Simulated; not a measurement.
# La2As3SbHf2, r2SCAN: a self-consistent calculation at fixed positions

Program: an electronic-structure code (development build), plane waves with its own PAW datasets. The cell is a crystal's, with a point defect. It was generated, and needn't be a real material.

## Input

Lengths are in Å, energies in eV and positions fractional. Keys for the starting density, mixing and convergence are left out.

```yaml
crystal:
  lattice:
    - [4.156193, -0.037785, 0.014374]
    - [-0.037785, 4.200296, -0.116051]
    - [0.03653, -0.294932, 10.172961]
  atoms:
    - { symbol: La, position: [0.254431, 0.239432, 0.234632] }
    - { symbol: La, position: [0.777398, 0.712449, 0.75986] }
    - { symbol: As, position: [0.729919, 0.205351, 0.008676] }
    - { symbol: Sb, position: [0.283684, 0.721158, 0.993713] }
    - { symbol: As, position: [0.731958, 0.717008, 0.33829] }
    - { symbol: As, position: [0.236084, 0.235366, 0.672615] }
    - { symbol: Hf, position: [0.757097, 0.249153, 0.490971] }
    - { symbol: Hf, position: [0.227799, 0.732111, 0.471789] }
kpoints:
  mp_grid: { grid: [4, 4, 2], shift: [0.0, 0.0, 0.5] }
magnetization:
  spin_polarized: false
scf:
  occupations: { method: fermi_dirac, width: 0.0238 }
  lower_state_search: "off"
hamiltonian:
  pseudopotentials: { kind: paw }
  xc: r2scan
basis:
  ecutwfc: 500
```

## Result

- Free energy: -65094.3632 eV per cell, -8136.7954 eV per atom (its zero depends on the PAW datasets)
- Energy extrapolated to zero smearing: -65094.3573 eV per cell
- Valence electrons: 134
- k-points at the start of the run: 16
- Spin: not polarised

Electrons near each atom are the smooth valence density's integral over a sphere (radii in Å: La 1.40, As 1.40, Sb 1.40, Hf 1.40). The spheres may overlap, only waves up to 11 Å⁻¹ are summed, and the values aren't ionic charges.

| Atom | Electrons |
|---|---|
| La 1 | 8.36 |
| La 2 | 8.31 |
| As 3 | 14.07 |
| Sb 4 | 13.19 |
| As 5 | 14.70 |
| As 6 | 14.33 |
| Hf 7 | 24.32 |
| Hf 8 | 24.41 |

Long-wave Fourier components of the smooth valence density, as its integral over the cell times exp(-iG·r), in electrons:

| h k l | d, Å | Re | Im |
|---|---|---|---|
| 0 0 1 | 10.161 | -33.7 | -5.53 |
| 0 0 2 | 5.080 | 40.2 | 10.2 |
| 0 1 0 | 4.195 | -3.39 | -1.12 |
| 1 0 0 | 4.156 | 0.60 | 1.03 |
| 0 1 -1 | 3.957 | -5.76 | -2.42 |
| 1 0 1 | 3.855 | 0.34 | 2.43 |
| 1 0 -1 | 3.838 | -14.5 | -2.82 |
| 0 1 1 | 3.802 | 14.2 | 0.36 |
| 0 0 3 | 3.387 | 4.79 | -15.8 |
| 0 1 -2 | 3.328 | 26.5 | 3.63 |
| 1 0 2 | 3.227 | -14.1 | 2.93 |
| 1 0 -2 | 3.207 | 12.6 | 4.47 |
| 0 1 2 | 3.148 | -24.4 | -4.64 |
| 1 -1 0 | 2.979 | -25.0 | 2.38 |

This state isn't known to be the ground state.
